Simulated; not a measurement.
# La2Ge4Si2Li, PBE: a self-consistent calculation at fixed positions

Program: an electronic-structure code (development build), plane waves with its own PAW datasets. The cell is strained, with displaced atoms. It was generated, and needn't be a real material.

## Input

Lengths are in Å, energies in eV and positions fractional. Keys for the starting density, mixing and convergence are left out.

```yaml
crystal:
  lattice:
    - [4.166268, -0.028095, -0.030715]
    - [2.154511, -10.710475, -0.008637]
    - [0.032376, 0.002788, -4.469469]
  atoms:
    - { symbol: La, position: [0.148478, 0.67195, 0.991297] }
    - { symbol: La, position: [0.820923, 0.344681, 0.982066] }
    - { symbol: Ge, position: [0.030528, 0.894024, 0.518082] }
    - { symbol: Ge, position: [0.972564, 0.090292, 0.45581] }
    - { symbol: Ge, position: [0.444633, 0.108697, 0.023353] }
    - { symbol: Ge, position: [0.614836, 0.878818, 0.98894] }
    - { symbol: Si, position: [0.340318, 0.425435, 0.508731] }
    - { symbol: Si, position: [0.678605, 0.570037, 0.463289] }
    - { symbol: Li, position: [0.956821, 0.989854, 0.016809] }
kpoints:
  mp_grid: { grid: [5, 2, 4], shift: [0.5, 0.5, 0.0] }
magnetization:
  spin_polarized: false
scf:
  occupations: { method: gaussian, width: 0.0199 }
  lower_state_search: "off"
hamiltonian:
  pseudopotentials: { kind: paw }
  xc: pbe
basis:
  ecutwfc: 420
```

## Result

- Free energy: -31157.5987 eV per cell, -3461.9554 eV per atom (its zero depends on the PAW datasets)
- Energy extrapolated to zero smearing: -31157.5981 eV per cell
- Valence electrons: 89
- k-points at the start of the run: 20
- Spin: not polarised

Electrons near each atom are the smooth valence density's integral over a sphere (radii in Å: La 1.40, Ge 1.40, Si 1.40, Li 1.40). The spheres may overlap, only waves up to 11 Å⁻¹ are summed, and the values aren't ionic charges.

| Atom | Electrons |
|---|---|
| La 1 | 8.23 |
| La 2 | 8.20 |
| Ge 3 | 13.17 |
| Ge 4 | 13.14 |
| Ge 5 | 12.89 |
| Ge 6 | 13.04 |
| Si 7 | 3.26 |
| Si 8 | 3.24 |
| Li 9 | 3.92 |

Long-wave Fourier components of the smooth valence density, as its integral over the cell times exp(-iG·r), in electrons:

| h k l | d, Å | Re | Im |
|---|---|---|---|
| 0 1 0 | 10.696 | 28.2 | 2.52 |
| 0 2 0 | 5.348 | 9.72 | 2.19 |
| 0 0 1 | 4.469 | 11.4 | -2.28 |
| 0 1 -1 | 4.126 | 1.90 | 3.03 |
| 0 1 1 | 4.122 | -5.05 | -2.52 |
| 1 1 0 | 4.099 | 6.58 | 5.08 |
| 1 0 0 | 4.079 | 9.40 | 4.70 |
| 1 2 0 | 3.618 | -9.61 | 3.26 |
| 1 -1 0 | 3.576 | 3.09 | -0.73 |
| 0 3 0 | 3.565 | -6.10 | -3.55 |
| 0 2 -1 | 3.432 | -1.83 | 1.95 |
| 0 2 1 | 3.427 | -14.9 | -1.98 |
| 1 1 1 | 3.042 | -31.8 | 2.14 |
| 1 0 1 | 3.035 | -28.1 | 3.74 |

This state isn't known to be the ground state.
